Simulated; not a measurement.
# SnHgK2Se4, a composed functional: a self-consistent calculation at fixed positions

Program: an electronic-structure code (development build), plane waves with its own PAW datasets. The cell is strained, with displaced atoms. It was generated, and needn't be a real material.

## Input

Lengths are in Å, energies in eV and positions fractional. Keys for the starting density, mixing and convergence are left out.

```yaml
crystal:
  lattice:
    - [-4.134432, 3.986147, 3.405846]
    - [4.126179, -3.966129, 3.373025]
    - [3.975546, 3.807243, -3.382606]
  atoms:
    - { symbol: Sn, position: [0.506397, 0.512889, 0.010772] }
    - { symbol: Hg, position: [0.000642, 0.986538, 0.993537] }
    - { symbol: K, position: [0.493495, 0.005877, 0.507948] }
    - { symbol: K, position: [0.006518, 0.509738, 0.505335] }
    - { symbol: Se, position: [0.568681, 0.558555, 0.656347] }
    - { symbol: Se, position: [0.430405, 0.084773, 0.998091] }
    - { symbol: Se, position: [0.902927, 0.905813, 0.344262] }
    - { symbol: Se, position: [0.110338, 0.442925, 0.001828] }
kpoints:
  mp_grid: { grid: [4, 4, 3], shift: [0.0, 0.0, 0.5] }
magnetization:
  spin_polarized: false
scf:
  occupations: { method: fermi_dirac }
  lower_state_search: "off"
hamiltonian:
  pseudopotentials: { kind: paw }
  xc: { exchange: rpw86, correlation: lda }
basis:
  ecutwfc: 420
```

## Result

- Free energy: -45440.2048 eV per cell, -5680.0256 eV per atom (its zero depends on the PAW datasets)
- Energy extrapolated to zero smearing: -45440.2048 eV per cell
- Valence electrons: 116
- k-points at the start of the run: 26
- Spin: not polarised

Electrons near each atom are the smooth valence density's integral over a sphere (radii in Å: Sn 1.40, Hg 1.40, K 1.40, Se 1.40). The spheres may overlap, only waves up to 11 Å⁻¹ are summed, and the values aren't ionic charges.

| Atom | Electrons |
|---|---|
| Sn 1 | 12.47 |
| Hg 2 | 18.68 |
| K 3 | 7.85 |
| K 4 | 7.85 |
| Se 5 | 15.15 |
| Se 6 | 15.10 |
| Se 7 | 15.18 |
| Se 8 | 15.15 |

Long-wave Fourier components of the smooth valence density, as its integral over the cell times exp(-iG·r), in electrons:

| h k l | d, Å | Re | Im |
|---|---|---|---|
| 1 -1 0 | 5.729 | 27.5 | -1.80 |
| 0 0 1 | 5.504 | 26.6 | 0.56 |
| 1 0 -1 | 5.203 | 2.57 | -2.60 |
| 0 1 0 | 5.192 | 3.12 | 3.31 |
| 1 0 0 | 5.128 | 2.46 | -1.20 |
| 0 1 -1 | 5.099 | 2.99 | 1.62 |
| 1 -1 -1 | 4.048 | 8.43 | 1.14 |
| 1 -1 1 | 3.894 | 10.6 | -0.02 |
| 1 1 -1 | 3.389 | -12.5 | 0.24 |
| 2 -1 -1 | 3.222 | 7.85 | 28.8 |
| 1 -2 0 | 3.209 | 4.23 | -35.9 |
| 2 -1 0 | 3.164 | 7.51 | 33.9 |
| 1 -2 1 | 3.147 | 3.87 | -36.1 |
| 0 1 1 | 3.135 | 6.16 | -28.9 |

This state isn't known to be the ground state.
